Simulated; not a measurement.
# Ge2Zn2S8Li4, PBE: a self-consistent calculation at fixed positions

Program: an electronic-structure code (development build), plane waves with its own PAW datasets. The cell is disordered. It was generated, and needn't be a real material.

## Input

Lengths are in Å, energies in eV and positions fractional. Keys for the starting density, mixing and convergence are left out.

```yaml
crystal:
  lattice:
    - [6.309943, -0.505809, -0.184465]
    - [-0.726013, 7.134788, 1.553016]
    - [0.113802, -0.535339, 7.909255]
  atoms:
    - { symbol: Ge, position: [0.340852, 0.812077, 0.715335] }
    - { symbol: Ge, position: [0.778489, 0.0153, 0.678969] }
    - { symbol: Zn, position: [0.212055, 0.145007, 0.53158] }
    - { symbol: Zn, position: [0.111351, 0.00403, 0.935483] }
    - { symbol: S, position: [0.248028, 0.249438, 0.174412] }
    - { symbol: S, position: [0.557836, 0.02842, 0.988749] }
    - { symbol: S, position: [0.677911, 0.668021, 0.889607] }
    - { symbol: S, position: [0.897818, 0.345471, 0.822455] }
    - { symbol: S, position: [0.281558, 0.533165, 0.506306] }
    - { symbol: S, position: [0.703134, 0.530439, 0.563925] }
    - { symbol: S, position: [0.356878, 0.385045, 0.831201] }
    - { symbol: S, position: [0.837834, 0.040768, 0.328707] }
    - { symbol: Li, position: [0.586845, 0.707223, 0.236961] }
    - { symbol: Li, position: [0.187559, 0.856916, 0.298973] }
    - { symbol: Li, position: [0.704941, 0.356454, 0.145664] }
    - { symbol: Li, position: [0.134142, 0.597271, 0.032344] }
kpoints:
  mp_grid: { grid: [3, 3, 3], shift: [0.0, 0.5, 0.0] }
magnetization:
  spin_polarized: false
scf:
  occupations: { method: fermi_dirac }
  lower_state_search: "off"
hamiltonian:
  pseudopotentials: { kind: paw }
  xc: pbe
basis:
  ecutwfc: 420
```

## Result

- Free energy: -23261.0972 eV per cell, -1453.8186 eV per atom (its zero depends on the PAW datasets)
- Energy extrapolated to zero smearing: -23260.9434 eV per cell
- Valence electrons: 112
- k-points at the start of the run: 14
- Spin: not polarised

Electrons near each atom are the smooth valence density's integral over a sphere (radii in Å: Ge 1.40, Zn 1.40, S 1.32, Li 1.40). The spheres may overlap, only waves up to 11 Å⁻¹ are summed, and the values aren't ionic charges.

| Atom | Electrons |
|---|---|
| Ge 1 | 12.44 |
| Ge 2 | 12.42 |
| Zn 3 | 10.85 |
| Zn 4 | 10.85 |
| S 5 | 5.02 |
| S 6 | 5.01 |
| S 7 | 5.02 |
| S 8 | 4.97 |
| S 9 | 5.03 |
| S 10 | 4.93 |
| S 11 | 4.92 |
| S 12 | 5.06 |
| Li 13 | 2.39 |
| Li 14 | 2.37 |
| Li 15 | 2.35 |
| Li 16 | 2.38 |

Long-wave Fourier components of the smooth valence density, as the integral over the cell of the density times exp(-iG·r), in electrons:

| h k l | d, Å | Re | Im |
|---|---|---|---|
| 0 0 1 | 7.844 | -1.52 | 29.3 |
| 0 1 0 | 7.139 | 23.4 | -3.09 |
| 1 0 0 | 6.226 | 0.38 | -11.6 |
| 0 1 1 | 5.707 | -6.99 | 10.4 |
| 1 -1 0 | 5.186 | 11.9 | 9.40 |
| 0 1 -1 | 4.936 | 7.66 | -7.45 |
| 1 0 1 | 4.918 | 1.76 | -0.89 |
| 1 0 -1 | 4.836 | 1.15 | 4.60 |
| 1 -1 -1 | 4.518 | 4.22 | -1.83 |
| 1 1 0 | 4.317 | 9.04 | -12.7 |
| 1 -1 1 | 4.156 | -10.3 | -13.8 |
| 1 1 1 | 3.952 | 6.38 | 6.02 |
| 0 0 2 | 3.922 | -1.41 | -4.29 |
| 0 1 2 | 3.669 | -3.83 | -12.5 |

This state isn't known to be the ground state.
